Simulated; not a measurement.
# K2O4Cr2, LDA +U: a self-consistent calculation at fixed positions

Program: an electronic-structure code (development build), plane waves with its own PAW datasets. The cell is strained, with displaced atoms. It was generated, and needn't be a real material.

## Input

Lengths are in Å, energies in eV and positions fractional. Keys for the starting density, mixing and convergence are left out.

```yaml
crystal:
  lattice:
    - [4.619923, 2.66408, 0.000357]
    - [-1.542071, 2.667712, -0.001409]
    - [-1.539292, 0.887653, 6.033498]
  atoms:
    - { symbol: K, position: [0.00177, 0.992938, 0.017108], spin: 0.0 }
    - { symbol: K, position: [0.50258, 0.502769, 0.01849], spin: 0.0 }
    - { symbol: O, position: [0.116441, 0.68745, 0.671411], spin: 0.0 }
    - { symbol: O, position: [0.60525, 0.124639, 0.678297], spin: 0.0 }
    - { symbol: O, position: [0.41412, 0.853649, 0.321243], spin: 0.0 }
    - { symbol: O, position: [0.905567, 0.368312, 0.3078], spin: 0.0 }
    - { symbol: Cr, position: [0.229024, 0.262863, 0.48391], spin: 3.0 }
    - { symbol: Cr, position: [0.747305, 0.772206, 0.488241], spin: -3.0 }
kpoints:
  mp_grid: { grid: [4, 6, 3], shift: [0.5, 0.5, 0.0] }
magnetization:
  spin_polarized: true
scf:
  occupations: { method: fermi_dirac }
hamiltonian:
  pseudopotentials: { kind: paw }
  xc: lda
  hubbard:
    projectors: all-electron-ortho-atomic
    sites: [{ species: Cr, l: d, u_eff: 1.17 }]
    double_counting: amf
basis:
  ecutwfc: 420
```

## Result

- Free energy: -11863.5486 eV per cell, -1482.9436 eV per atom (its zero depends on the PAW datasets)
- Energy extrapolated to zero smearing: -11863.5483 eV per cell
- Valence electrons: 70
- k-points at the start of the run: 36
- Spin: collinear
- Total spin moment of the cell: about 0.0 μB

Electrons near each atom are the smooth valence density's integral over a sphere (radii in Å: K 1.40, O 0.95, Cr 1.40). The spheres may overlap, only waves up to 11 Å⁻¹ are summed, and the values aren't ionic charges. The spin moments are the program's own, from other spheres that don't overlap.

| Atom | Electrons | Spin moment, μB |
|---|---|---|
| K 1 | 8.00 | 0.00 |
| K 2 | 8.00 | 0.00 |
| O 3 | 5.61 | 0.01 |
| O 4 | 5.58 | -0.01 |
| O 5 | 5.67 | -0.01 |
| O 6 | 5.69 | 0.02 |
| Cr 7 | 13.73 | 2.18 |
| Cr 8 | 13.66 | -2.20 |

Long-wave Fourier components of the smooth valence density, as its integral over the cell times exp(-iG·r), in electrons:

| h k l | d, Å | Re | Im |
|---|---|---|---|
| 0 0 1 | 6.034 | -19.3 | -4.10 |
| 1 0 0 | 5.276 | 0.92 | 0.10 |
| 1 0 -1 | 4.294 | -1.10 | 0.68 |
| 1 0 1 | 3.713 | -0.65 | -0.07 |
| 0 0 2 | 3.017 | 16.5 | 0.21 |
| 0 1 0 | 2.986 | 1.69 | 1.50 |
| 0 1 1 | 2.985 | -2.11 | 1.16 |
| 1 0 -2 | 2.801 | 0.74 | -0.06 |
| 1 -1 -1 | 2.640 | -5.78 | -1.12 |
| 1 1 0 | 2.639 | -8.30 | 0.37 |
| 2 0 0 | 2.638 | -2.92 | -3.34 |
| 1 -1 0 | 2.561 | 9.77 | 3.05 |
| 2 0 -1 | 2.558 | 9.50 | 4.31 |
| 1 1 1 | 2.558 | 10.9 | 1.21 |

This state isn't known to be the ground state.
